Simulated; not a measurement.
# Co2PbGd2, PBE: a self-consistent calculation at fixed positions

Program: an electronic-structure code (development build), plane waves with its own PAW datasets. The cell is a known structure type with other elements put in, then strained and with its atoms displaced. It was generated, and needn't be a real material.

## Input

Lengths are in Å, energies in eV and positions fractional. Keys for the starting density, mixing and convergence are left out.

```yaml
crystal:
  lattice:
    - [-2.04031, 2.888262, 4.581703]
    - [4.451808, 0.121344, 0.100115]
    - [2.203144, 2.895965, -4.508427]
  atoms:
    - { symbol: Co, position: [0.747617, 0.544537, 0.704345] }
    - { symbol: Co, position: [0.233763, 0.493674, 0.248744] }
    - { symbol: Pb, position: [0.02954, 0.027302, 0.006371] }
    - { symbol: Gd, position: [0.279481, 0.794283, 0.709688] }
    - { symbol: Gd, position: [0.684676, 0.18917, 0.308336] }
kpoints:
  mp_grid: { grid: [4, 5, 4], shift: [0.5, 0.0, 0.5] }
magnetization:
  spin_polarized: false
scf:
  occupations: { method: fermi_dirac }
  lower_state_search: "off"
hamiltonian:
  pseudopotentials: { kind: paw }
  xc: pbe
basis:
  ecutwfc: 420
```

## Result

- Free energy: -40809.2677 eV per cell, -8161.8535 eV per atom (its zero depends on the PAW datasets)
- Energy extrapolated to zero smearing: -40808.3654 eV per cell
- Valence electrons: 84
- k-points at the start of the run: 40
- Spin: not polarised

Electrons near each atom are the smooth valence density's integral over a sphere (radii in Å: Co 1.39, Pb 1.40, Gd 1.40). The spheres may overlap, only waves up to 11 Å⁻¹ are summed, and the values aren't ionic charges.

| Atom | Electrons |
|---|---|
| Co 1 | 16.38 |
| Co 2 | 16.49 |
| Pb 3 | 12.24 |
| Gd 4 | 15.82 |
| Gd 5 | 15.82 |

Long-wave Fourier components of the smooth valence density, as its integral over the cell times exp(-iG·r), in electrons:

| h k l | d, Å | Re | Im |
|---|---|---|---|
| 1 0 0 | 4.941 | 3.63 | -2.88 |
| 0 0 1 | 4.839 | -2.12 | -0.56 |
| 1 0 -1 | 4.591 | 17.1 | -8.00 |
| 0 1 0 | 4.071 | -10.1 | 2.19 |
| 1 -1 -1 | 3.932 | -11.9 | 0.20 |
| 0 1 1 | 3.619 | -16.1 | -1.77 |
| 1 -1 0 | 3.433 | -11.7 | -0.98 |
| 1 1 0 | 2.914 | 18.2 | 0.52 |
| 1 0 1 | 2.888 | 3.37 | -5.51 |
| 0 1 -1 | 2.776 | 29.4 | -1.09 |
| 1 -1 -2 | 2.775 | 26.8 | 2.82 |
| 2 0 -1 | 2.731 | 26.3 | 1.89 |
| 2 -1 -1 | 2.723 | 20.8 | 2.50 |
| 1 0 -2 | 2.679 | 13.9 | 4.45 |

This state isn't known to be the ground state.
